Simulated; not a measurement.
# Te6Ta4, LDA with spin-orbit coupling: a self-consistent calculation at fixed positions

Program: an electronic-structure code (development build), plane waves with its own PAW datasets. The cell matches entry 1539830 of the Crystallography Open Database, at 1.034 times its volume per atom.

## Input

Lengths are in Å, energies in eV and positions fractional. Keys for the starting density, mixing and convergence are left out.

```yaml
crystal:
  lattice:
    - [0.0, 3.534475, 0.0]
    - [0.375413, -1.767238, 7.301104]
    - [10.351108, -1.767238, 0.0]
  atoms:
    - { symbol: Te, position: [0.10522, 0.23811, 0.97233] }
    - { symbol: Te, position: [0.89478, 0.76189, 0.02767] }
    - { symbol: Ta, position: [0.2301, 0.07108, 0.38912] }
    - { symbol: Ta, position: [0.7699, 0.92892, 0.61088] }
    - { symbol: Ta, position: [0.41688, 0.97715, 0.85661] }
    - { symbol: Ta, position: [0.58312, 0.02285, 0.14339] }
    - { symbol: Te, position: [0.18734, 0.66164, 0.71304] }
    - { symbol: Te, position: [0.81266, 0.33836, 0.28696] }
    - { symbol: Te, position: [0.43128, 0.22389, 0.63867] }
    - { symbol: Te, position: [0.56872, 0.77611, 0.36133] }
kpoints:
  mp_grid: { grid: [5, 3, 2], shift: [0.5, 0.0, 0.0] }
magnetization:
  noncollinear: true
  spin_orbit: true
scf:
  occupations: { method: methfessel_paxton, width: 0.0458 }
hamiltonian:
  pseudopotentials: { kind: paw_fr }
  xc: lda
basis:
  ecutwfc: 420
```

## Result

- Free energy: -79799.4192 eV per cell, -7979.9419 eV per atom (its zero depends on the PAW datasets)
- Energy extrapolated to zero smearing: -79799.4188 eV per cell
- Valence electrons: 148
- k-points at the start of the run: 16
- Spin: spinor wavefunctions, with every site's spin moment under 0.01 μB

Electrons near each atom are the smooth valence density's integral over a sphere (radii in Å: Te 1.40, Ta 1.40). The spheres may overlap, only waves up to 11 Å⁻¹ are summed, and the values aren't ionic charges.

| Atom | Electrons |
|---|---|
| Te 1 | 14.20 |
| Te 2 | 14.20 |
| Ta 3 | 11.21 |
| Ta 4 | 11.21 |
| Ta 5 | 11.16 |
| Ta 6 | 11.16 |
| Te 7 | 14.20 |
| Te 8 | 14.20 |
| Te 9 | 14.24 |
| Te 10 | 14.24 |

Long-wave Fourier components of the smooth valence density, as its integral over the cell times exp(-iG·r), in electrons:

| h k l | d, Å | Re | Im |
|---|---|---|---|
| 0 0 1 | 10.338 | -0.18 | 0.00 |
| 0 1 0 | 7.301 | 34.8 | 0.00 |
| 0 1 1 | 6.113 | -4.93 | 0.00 |
| 0 1 -1 | 5.824 | 6.36 | 0.00 |
| 0 0 2 | 5.169 | -4.35 | 0.00 |
| 0 1 2 | 4.325 | 10.2 | 0.00 |
| 0 1 -2 | 4.120 | 11.7 | 0.00 |
| 0 2 0 | 3.651 | -26.4 | 0.00 |
| 0 2 1 | 3.499 | 9.37 | 0.00 |
| 0 0 3 | 3.446 | 43.5 | 0.00 |
| 1 0 0 | 3.396 | -5.42 | 0.00 |
| 1 -1 -1 | 3.396 | -5.42 | 0.00 |
| 0 2 -1 | 3.388 | -16.6 | 0.00 |
| 1 -1 0 | 3.382 | -6.77 | 0.00 |

This state isn't known to be the ground state.
